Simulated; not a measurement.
# SrO6B2Sb, a composed functional: a self-consistent calculation at fixed positions

Program: an electronic-structure code (development build), plane waves with its own PAW datasets. The cell is a known structure type with other elements put in, then strained and with its atoms displaced. It was generated, and needn't be a real material.

## Input

Lengths are in Å, energies in eV and positions fractional. Keys for the starting density, mixing and convergence are left out.

```yaml
crystal:
  lattice:
    - [2.513552, 4.195731, 0.119915]
    - [-2.413963, 4.138233, 0.076707]
    - [-2.398282, 1.488657, 5.453736]
  atoms:
    - { symbol: Sr, position: [0.988246, 0.002738, 0.987216] }
    - { symbol: O, position: [0.458771, 0.202456, 0.734016] }
    - { symbol: O, position: [0.338521, 0.729834, 0.738772] }
    - { symbol: O, position: [0.95784, 0.58113, 0.732054] }
    - { symbol: O, position: [0.531329, 0.789557, 0.274862] }
    - { symbol: O, position: [0.661584, 0.276262, 0.255977] }
    - { symbol: O, position: [0.04359, 0.406312, 0.241375] }
    - { symbol: B, position: [0.243354, 0.493229, 0.791508] }
    - { symbol: B, position: [0.73666, 0.541537, 0.21412] }
    - { symbol: Sb, position: [0.51384, 0.986617, 0.50685] }
kpoints:
  mp_grid: { grid: [4, 5, 4], shift: [0.0, 0.0, 0.5] }
magnetization:
  spin_polarized: false
scf:
  occupations: { method: fermi_dirac }
  lower_state_search: "off"
hamiltonian:
  pseudopotentials: { kind: paw }
  xc: { exchange: rpw86, correlation: pbe }
basis:
  ecutwfc: 420
```

## Result

- Free energy: -13876.3613 eV per cell, -1387.6361 eV per atom (its zero depends on the PAW datasets)
- Energy extrapolated to zero smearing: -13876.3346 eV per cell
- Valence electrons: 67
- k-points at the start of the run: 40
- Spin: not polarised

Electrons near each atom are the smooth valence density's integral over a sphere (radii in Å: Sr 1.40, O 0.95, B 1.15, Sb 1.40). The spheres may overlap, only waves up to 11 Å⁻¹ are summed, and the values aren't ionic charges.

| Atom | Electrons |
|---|---|
| Sr 1 | 8.09 |
| O 2 | 5.88 |
| O 3 | 6.01 |
| O 4 | 6.04 |
| O 5 | 5.98 |
| O 6 | 5.93 |
| O 7 | 5.96 |
| B 8 | 5.70 |
| B 9 | 5.81 |
| Sb 10 | 13.68 |

Long-wave Fourier components of the smooth valence density, as its integral over the cell times exp(-iG·r), in electrons:

| h k l | d, Å | Re | Im |
|---|---|---|---|
| 0 0 1 | 5.437 | -5.96 | 1.04 |
| 1 0 0 | 4.183 | -10.1 | 1.03 |
| 0 1 1 | 4.074 | -10.5 | -0.59 |
| 1 1 0 | 3.989 | -10.3 | -0.38 |
| 1 1 1 | 3.780 | 5.65 | -0.02 |
| 1 0 -1 | 3.733 | 5.96 | -0.81 |
| 0 1 0 | 3.718 | 5.42 | 0.78 |
| 1 0 1 | 3.012 | 24.1 | -0.38 |
| 0 1 2 | 2.938 | 20.7 | 2.12 |
| 1 1 -1 | 2.847 | 21.6 | 0.85 |
| 0 0 2 | 2.719 | -14.8 | -1.19 |
| 1 1 2 | 2.628 | 1.20 | 3.14 |
| 0 1 -1 | 2.564 | 0.05 | -2.20 |
| 1 0 -2 | 2.548 | 0.60 | 1.48 |

This state isn't known to be the ground state.
